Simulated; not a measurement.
# Ba2BiDyO6, PBE: a self-consistent calculation at fixed positions

Program: an electronic-structure code (development build), plane waves with its own PAW datasets. The cell is strained, with displaced atoms. It was generated, and needn't be a real material.

## Input

Lengths are in Å, energies in eV and positions fractional. Keys for the starting density, mixing and convergence are left out.

```yaml
crystal:
  lattice:
    - [0.114145, 4.145161, 4.219699]
    - [4.147752, 0.09413, 4.239715]
    - [4.272226, 4.289651, -0.030345]
  atoms:
    - { symbol: Ba, position: [0.245748, 0.248615, 0.256993] }
    - { symbol: Ba, position: [0.742161, 0.752475, 0.762906] }
    - { symbol: Bi, position: [0.997827, 0.994544, 0.001002] }
    - { symbol: Dy, position: [0.495715, 0.496083, 0.49959] }
    - { symbol: O, position: [0.76906, 0.232744, 0.239803] }
    - { symbol: O, position: [0.23692, 0.762365, 0.24641] }
    - { symbol: O, position: [0.237123, 0.765714, 0.755003] }
    - { symbol: O, position: [0.761219, 0.23704, 0.755058] }
    - { symbol: O, position: [0.237973, 0.233447, 0.770401] }
    - { symbol: O, position: [0.753426, 0.760511, 0.238] }
kpoints:
  mp_grid: { grid: [4, 4, 4], shift: [0.5, 0.0, 0.5] }
magnetization:
  spin_polarized: false
scf:
  occupations: { method: fermi_dirac }
  lower_state_search: "off"
hamiltonian:
  pseudopotentials: { kind: paw }
  xc: pbe
basis:
  ecutwfc: 420
```

## Result

- Free energy: -38308.9675 eV per cell, -3830.8967 eV per atom (its zero depends on the PAW datasets)
- Energy extrapolated to zero smearing: -38308.5679 eV per cell
- Valence electrons: 91
- k-points at the start of the run: 32
- Spin: not polarised

Electrons near each atom are the smooth valence density's integral over a sphere (radii in Å: Ba 1.40, Bi 1.40, Dy 1.40, O 0.95). The spheres may overlap, only waves up to 11 Å⁻¹ are summed, and the values aren't ionic charges.

| Atom | Electrons |
|---|---|
| Ba 1 | 7.38 |
| Ba 2 | 7.38 |
| Bi 3 | 13.72 |
| Dy 4 | 18.31 |
| O 5 | 5.75 |
| O 6 | 5.74 |
| O 7 | 5.75 |
| O 8 | 5.74 |
| O 9 | 5.73 |
| O 10 | 5.72 |

Long-wave Fourier components of the smooth valence density, as its integral over the cell times exp(-iG·r), in electrons:

| h k l | d, Å | Re | Im |
|---|---|---|---|
| 0 0 1 | 4.952 | -2.89 | -0.14 |
| 1 1 1 | 4.906 | -4.14 | -0.40 |
| 0 1 0 | 4.757 | -1.99 | 0.00 |
| 1 0 0 | 4.727 | -2.75 | -0.29 |
| 1 1 0 | 4.245 | 25.2 | 0.34 |
| 1 0 1 | 4.165 | 25.1 | 0.76 |
| 0 1 1 | 4.148 | 25.2 | 1.09 |
| 1 1 2 | 3.027 | 18.3 | 0.16 |
| 0 1 -1 | 2.991 | 18.3 | 0.43 |
| 1 0 -1 | 2.970 | 18.1 | 1.07 |
| 1 2 1 | 2.964 | 18.0 | 1.01 |
| 2 1 1 | 2.955 | 17.8 | 0.85 |
| 1 -1 0 | 2.858 | 17.3 | 0.38 |
| 1 1 -1 | 2.574 | -6.03 | -0.34 |

This state isn't known to be the ground state.
